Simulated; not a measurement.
# Co2O6BaLa, PBE: a self-consistent calculation at fixed positions

Program: an electronic-structure code (development build), plane waves with its own PAW datasets. The cell is a known structure type with other elements put in, at an estimated volume. It was generated, and needn't be a real material.

## Input

Lengths are in Å, energies in eV and positions fractional. Keys for the starting density, mixing and convergence are left out.

```yaml
crystal:
  lattice:
    - [3.959097, 0.0, 0.0]
    - [0.0, 3.959097, 0.0]
    - [0.0, 0.0, 7.730985]
  atoms:
    - { symbol: Co, position: [0.5, 0.5, 0.25] }
    - { symbol: Co, position: [0.5, 0.5, 0.75] }
    - { symbol: O, position: [0.5, 0.0, 0.2217] }
    - { symbol: O, position: [0.0, 0.5, 0.2217] }
    - { symbol: O, position: [0.5, 0.0, 0.7783] }
    - { symbol: O, position: [0.0, 0.5, 0.7783] }
    - { symbol: Ba, position: [0.0, 0.0, 0.0] }
    - { symbol: La, position: [0.0, 0.0, 0.5] }
    - { symbol: O, position: [0.5, 0.5, 0.0] }
    - { symbol: O, position: [0.5, 0.5, 0.5] }
kpoints:
  mp_grid: { grid: [5, 5, 3], shift: [0.0, 0.0, 0.5] }
magnetization:
  spin_polarized: false
scf:
  occupations: { method: fermi_dirac }
  lower_state_search: "off"
hamiltonian:
  pseudopotentials: { kind: paw }
  xc: pbe
total_charge: 2
basis:
  ecutwfc: 420
```

## Result

- Free energy: -25881.0321 eV per cell, -2588.1032 eV per atom (its zero depends on the PAW datasets)
- Energy extrapolated to zero smearing: -25880.7862 eV per cell
- Valence electrons: 89
- k-points at the start of the run: 12
- Spin: not polarised

Electrons near each atom are the smooth valence density's integral over a sphere (radii in Å: Co 1.39, O 0.95, Ba 1.40, La 1.40). The spheres may overlap, only waves up to 11 Å⁻¹ are summed, and the values aren't ionic charges.

| Atom | Electrons |
|---|---|
| Co 1 | 17.07 |
| Co 2 | 17.07 |
| O 3 | 5.50 |
| O 4 | 5.50 |
| O 5 | 5.50 |
| O 6 | 5.50 |
| Ba 7 | 7.38 |
| La 8 | 7.84 |
| O 9 | 5.47 |
| O 10 | 5.56 |

Long-wave Fourier components of the smooth valence density, as its integral over the cell times exp(-iG·r), in electrons:

| h k l | d, Å | Re | Im |
|---|---|---|---|
| 0 0 1 | 7.731 | 3.39 | 0.00 |
| 0 1 0 | 3.959 | -26.7 | 0.00 |
| 1 0 0 | 3.959 | -26.7 | 0.00 |
| 0 0 2 | 3.865 | -25.5 | 0.00 |
| 0 1 1 | 3.524 | -0.39 | 0.00 |
| 0 1 -1 | 3.524 | -0.39 | 0.00 |
| 1 0 1 | 3.524 | -0.39 | 0.00 |
| 1 0 -1 | 3.524 | -0.39 | 0.00 |
| 1 1 0 | 2.800 | 21.8 | 0.00 |
| 1 -1 0 | 2.800 | 21.8 | 0.00 |
| 0 1 2 | 2.766 | 21.6 | 0.00 |
| 0 1 -2 | 2.766 | 21.6 | 0.00 |
| 1 0 2 | 2.766 | 21.6 | 0.00 |
| 1 0 -2 | 2.766 | 21.6 | 0.00 |

This state isn't known to be the ground state.
